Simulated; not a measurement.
# Li4La4Ge4O15, a composed functional: a self-consistent calculation at fixed positions

Program: an electronic-structure code (development build), plane waves with its own PAW datasets. The cell is a crystal's, with a point defect. It was generated, and needn't be a real material.

## Input

Lengths are in Å, energies in eV and positions fractional. Keys for the starting density, mixing and convergence are left out.

```yaml
crystal:
  lattice:
    - [7.75587, -0.072936, 0.032375]
    - [-0.036468, 3.846848, 0.013117]
    - [0.051857, 0.042021, 12.536045]
  atoms:
    - { symbol: Li, position: [0.005584, 0.005893, 0.000508] }
    - { symbol: Li, position: [0.491745, 0.015903, 0.999198] }
    - { symbol: Li, position: [0.252217, 0.49337, 0.001268] }
    - { symbol: Li, position: [0.750415, 0.513226, 0.001905] }
    - { symbol: La, position: [0.003308, 0.50786, 0.382449] }
    - { symbol: La, position: [0.493175, 0.49752, 0.379879] }
    - { symbol: La, position: [0.247735, 0.995798, 0.621073] }
    - { symbol: La, position: [0.753184, 0.007785, 0.615439] }
    - { symbol: Ge, position: [0.003831, 0.49092, 0.796596] }
    - { symbol: Ge, position: [0.501176, 0.496462, 0.797896] }
    - { symbol: Ge, position: [0.251537, 0.005868, 0.203981] }
    - { symbol: Ge, position: [0.755766, 0.004334, 0.203831] }
    - { symbol: O, position: [0.003829, 0.004686, 0.755085] }
    - { symbol: O, position: [0.502258, 0.001259, 0.756117] }
    - { symbol: O, position: [0.249408, 0.503557, 0.756828] }
    - { symbol: O, position: [0.749901, 0.498305, 0.760701] }
    - { symbol: O, position: [0.248216, 0.507266, 0.244302] }
    - { symbol: O, position: [0.747917, 0.509873, 0.244273] }
    - { symbol: O, position: [0.003172, 0.001026, 0.241596] }
    - { symbol: O, position: [0.500388, 0.990233, 0.24394] }
    - { symbol: O, position: [0.505207, 0.503451, 0.583058] }
    - { symbol: O, position: [0.246496, 0.000109, 0.418341] }
    - { symbol: O, position: [0.745048, 0.010792, 0.417856] }
    - { symbol: O, position: [0.008505, 0.499686, 0.939674] }
    - { symbol: O, position: [0.502527, 0.508862, 0.940664] }
    - { symbol: O, position: [0.252176, 0.003563, 0.056248] }
    - { symbol: O, position: [0.753066, 0.979658, 0.064227] }
kpoints:
  mp_grid: { grid: [3, 5, 2], shift: [0.5, 0.0, 0.0] }
magnetization:
  spin_polarized: false
scf:
  occupations: { method: fermi_dirac, width: 0.051 }
  lower_state_search: "off"
hamiltonian:
  pseudopotentials: { kind: paw }
  xc: { exchange: { b88: 0.75, rpw86: 0.25 }, correlation: pbe }
basis:
  ecutwfc: 420
```

## Result

- Free energy: -51762.1178 eV per cell, -1917.1155 eV per atom (its zero depends on the PAW datasets)
- Energy extrapolated to zero smearing: -51762.1020 eV per cell
- Valence electrons: 202
- k-points at the start of the run: 16
- Spin: not polarised

Electrons near each atom are the smooth valence density's integral over a sphere (radii in Å: Li 1.40, La 1.40, Ge 1.40, O 0.95). The spheres may overlap, only waves up to 11 Å⁻¹ are summed, and the values aren't ionic charges.

| Atom | Electrons |
|---|---|
| Li 1 | 3.17 |
| Li 2 | 3.19 |
| Li 3 | 3.25 |
| Li 4 | 3.13 |
| La 5 | 8.11 |
| La 6 | 8.13 |
| La 7 | 8.15 |
| La 8 | 8.14 |
| Ge 9 | 13.73 |
| Ge 10 | 13.66 |
| Ge 11 | 13.57 |
| Ge 12 | 13.76 |
| O 13 | 5.69 |
| O 14 | 5.68 |
| O 15 | 5.69 |
| O 16 | 5.67 |
| O 17 | 5.69 |
| O 18 | 5.68 |
| O 19 | 5.69 |
| O 20 | 5.68 |
| O 21 | 5.56 |
| O 22 | 5.58 |
| O 23 | 5.57 |
| O 24 | 5.72 |
| O 25 | 5.72 |
| O 26 | 5.69 |
| O 27 | 5.74 |

Long-wave Fourier components of the smooth valence density, as its integral over the cell times exp(-iG·r), in electrons:

| h k l | d, Å | Re | Im |
|---|---|---|---|
| 0 0 1 | 12.536 | 5.82 | -3.07 |
| 1 0 0 | 7.755 | -5.26 | -1.20 |
| 1 0 1 | 6.620 | 5.07 | -3.20 |
| 1 0 -1 | 6.570 | 4.49 | 2.35 |
| 0 0 2 | 6.268 | -48.4 | 5.23 |
| 1 0 2 | 4.895 | -2.05 | 3.98 |
| 1 0 -2 | 4.855 | -3.94 | -3.71 |
| 0 0 3 | 4.178 | -6.40 | -4.93 |
| 2 0 0 | 3.877 | -5.14 | -1.43 |
| 0 1 0 | 3.846 | 5.05 | -0.37 |
| 2 0 1 | 3.713 | 6.38 | 40.8 |
| 2 0 -1 | 3.695 | 2.51 | -40.0 |
| 1 0 3 | 3.691 | -0.64 | -7.00 |
| 0 1 1 | 3.684 | -3.51 | -40.0 |

This state isn't known to be the ground state.
